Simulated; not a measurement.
# Ga2CaAl2, PBE: a self-consistent calculation at fixed positions

Program: an electronic-structure code (development build), plane waves with its own PAW datasets. The cell matches entry 8104451 of the Crystallography Open Database, at 1.033 times its volume per atom.

## Input

Lengths are in Å, energies in eV and positions fractional. Keys for the starting density, mixing and convergence are left out.

```yaml
crystal:
  lattice:
    - [0.0, 4.324205, 0.0]
    - [4.324205, 0.0, 0.0]
    - [2.162102, 2.162102, -5.566984]
  atoms:
    - { symbol: Ga, position: [0.38767, 0.38767, 0.22466] }
    - { symbol: Ga, position: [0.61233, 0.61233, 0.77534] }
    - { symbol: Ca, position: [0.0, 0.0, 0.0] }
    - { symbol: Al, position: [0.75, 0.25, 0.5] }
    - { symbol: Al, position: [0.25, 0.75, 0.5] }
kpoints:
  mp_grid: { grid: [5, 5, 3], shift: [0.0, 0.0, 0.5] }
magnetization:
  spin_polarized: false
scf:
  occupations: { method: fermi_dirac }
  lower_state_search: "off"
hamiltonian:
  pseudopotentials: { kind: paw }
  xc: pbe
basis:
  ecutwfc: 420
```

## Result

- Free energy: -10459.6285 eV per cell, -2091.9257 eV per atom (its zero depends on the PAW datasets)
- Energy extrapolated to zero smearing: -10459.6002 eV per cell
- Valence electrons: 42
- k-points at the start of the run: 24
- Spin: not polarised

Electrons near each atom are the smooth valence density's integral over a sphere (radii in Å: Ga 1.40, Ca 1.40, Al 1.40). The spheres may overlap, only waves up to 11 Å⁻¹ are summed, and the values aren't ionic charges.

| Atom | Electrons |
|---|---|
| Ga 1 | 12.22 |
| Ga 2 | 12.22 |
| Ca 3 | 8.37 |
| Al 4 | 2.02 |
| Al 5 | 2.02 |

Long-wave Fourier components of the smooth valence density, as its integral over the cell times exp(-iG·r), in electrons:

| h k l | d, Å | Re | Im |
|---|---|---|---|
| 0 0 1 | 5.567 | 7.93 | 0.00 |
| 0 1 0 | 4.031 | -9.04 | 0.00 |
| 0 1 1 | 4.031 | -9.05 | 0.00 |
| 1 0 0 | 4.031 | -9.04 | 0.00 |
| 1 0 1 | 4.031 | -9.05 | 0.00 |
| 1 1 1 | 3.058 | 22.9 | 0.00 |
| 1 -1 0 | 3.058 | 22.9 | 0.00 |
| 0 1 2 | 2.816 | 14.4 | 0.00 |
| 0 1 -1 | 2.816 | 14.4 | 0.00 |
| 1 0 2 | 2.816 | 14.4 | 0.00 |
| 1 0 -1 | 2.816 | 14.4 | 0.00 |
| 0 0 2 | 2.784 | -10.8 | 0.00 |
| 1 1 2 | 2.680 | 8.20 | 0.00 |
| 1 1 0 | 2.680 | 8.21 | 0.00 |

This state isn't known to be the ground state.
